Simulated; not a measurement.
# Nd4N2O6Al2, PBE: a self-consistent calculation at fixed positions

Program: an electronic-structure code (development build), plane waves with its own PAW datasets. The cell is a slab in vacuum. It was generated, and needn't be a real material.

## Input

Lengths are in Å, energies in eV and positions fractional. Keys for the starting density, mixing and convergence are left out.

```yaml
crystal:
  lattice:
    - [3.687292, 0.0, 0.0]
    - [0.005089, 3.792661, 0.0]
    - [0.0, 0.0, 27.56303219]
  atoms:
    - { symbol: Nd, position: [0.127253, 0.061895, 0.46137919] }
    - { symbol: Nd, position: [0.641498, 0.52597, 0.69161593] }
    - { symbol: "N", position: [0.618391, 0.579422, 0.46233686] }
    - { symbol: "N", position: [0.0944, 0.084938, 0.68832073] }
    - { symbol: O, position: [0.558702, 0.057857, 0.31211011] }
    - { symbol: O, position: [0.133217, 0.541452, 0.53908774] }
    - { symbol: O, position: [0.125016, 0.544649, 0.30838407] }
    - { symbol: O, position: [0.638112, 0.020257, 0.53188679] }
    - { symbol: Al, position: [0.078835, 0.110634, 0.3137505] }
    - { symbol: Al, position: [0.685528, 0.594336, 0.54025109] }
    - { symbol: O, position: [0.127651, 0.113073, 0.38723287] }
    - { symbol: O, position: [0.581723, 0.542418, 0.61248712] }
    - { symbol: Nd, position: [0.599755, 0.579586, 0.36685835] }
    - { symbol: Nd, position: [0.144294, 0.012546, 0.60088897] }
kpoints:
  mp_grid: { grid: [5, 5, 1], shift: [0.5, 0.5, 0.0] }
magnetization:
  spin_polarized: false
scf:
  occupations: { method: fermi_dirac }
  lower_state_search: "off"
hamiltonian:
  pseudopotentials: { kind: paw }
  xc: pbe
efield:
  axis: 3
  dipole_correction: true
basis:
  ecutwfc: 420
```

## Result

- Free energy: -34582.5912 eV per cell, -2470.1851 eV per atom (its zero depends on the PAW datasets)
- Energy extrapolated to zero smearing: -34581.4810 eV per cell
- Valence electrons: 108
- k-points at the start of the run: 13
- Spin: not polarised

Electrons near each atom are the smooth valence density's integral over a sphere (radii in Å: Nd 1.40, N 1.02, O 0.95, Al 1.40). The spheres may overlap, only waves up to 11 Å⁻¹ are summed, and the values aren't ionic charges.

| Atom | Electrons |
|---|---|
| Nd 1 | 11.64 |
| Nd 2 | 11.62 |
| N 3 | 4.70 |
| N 4 | 4.67 |
| O 5 | 5.80 |
| O 6 | 5.83 |
| O 7 | 5.80 |
| O 8 | 5.81 |
| Al 9 | 3.97 |
| Al 10 | 4.55 |
| O 11 | 5.74 |
| O 12 | 5.71 |
| Nd 13 | 11.63 |
| Nd 14 | 11.60 |

Long-wave Fourier components of the smooth valence density, as its integral over the cell times exp(-iG·r), in electrons:

| h k l | d, Å | Re | Im |
|---|---|---|---|
| 0 0 1 | 27.563 | -74.7 | 0.51 |
| 0 0 2 | 13.781 | 9.82 | 0.25 |
| 0 0 3 | 9.188 | 25.1 | 0.03 |
| 0 0 4 | 6.891 | -12.4 | -3.25 |
| 0 0 5 | 5.513 | -11.5 | 6.02 |
| 0 0 6 | 4.594 | 11.6 | -3.07 |
| 0 0 7 | 3.938 | 5.33 | -5.14 |
| 0 1 0 | 3.793 | -0.78 | -0.31 |
| 0 1 1 | 3.757 | -3.53 | -1.29 |
| 0 1 -1 | 3.757 | -2.63 | 1.34 |
| 1 0 0 | 3.687 | -2.17 | -3.05 |
| 0 1 2 | 3.657 | 10.9 | -0.10 |
| 0 1 -2 | 3.657 | 8.06 | 0.60 |
| 1 0 1 | 3.655 | -3.65 | 5.27 |

This state isn't known to be the ground state.
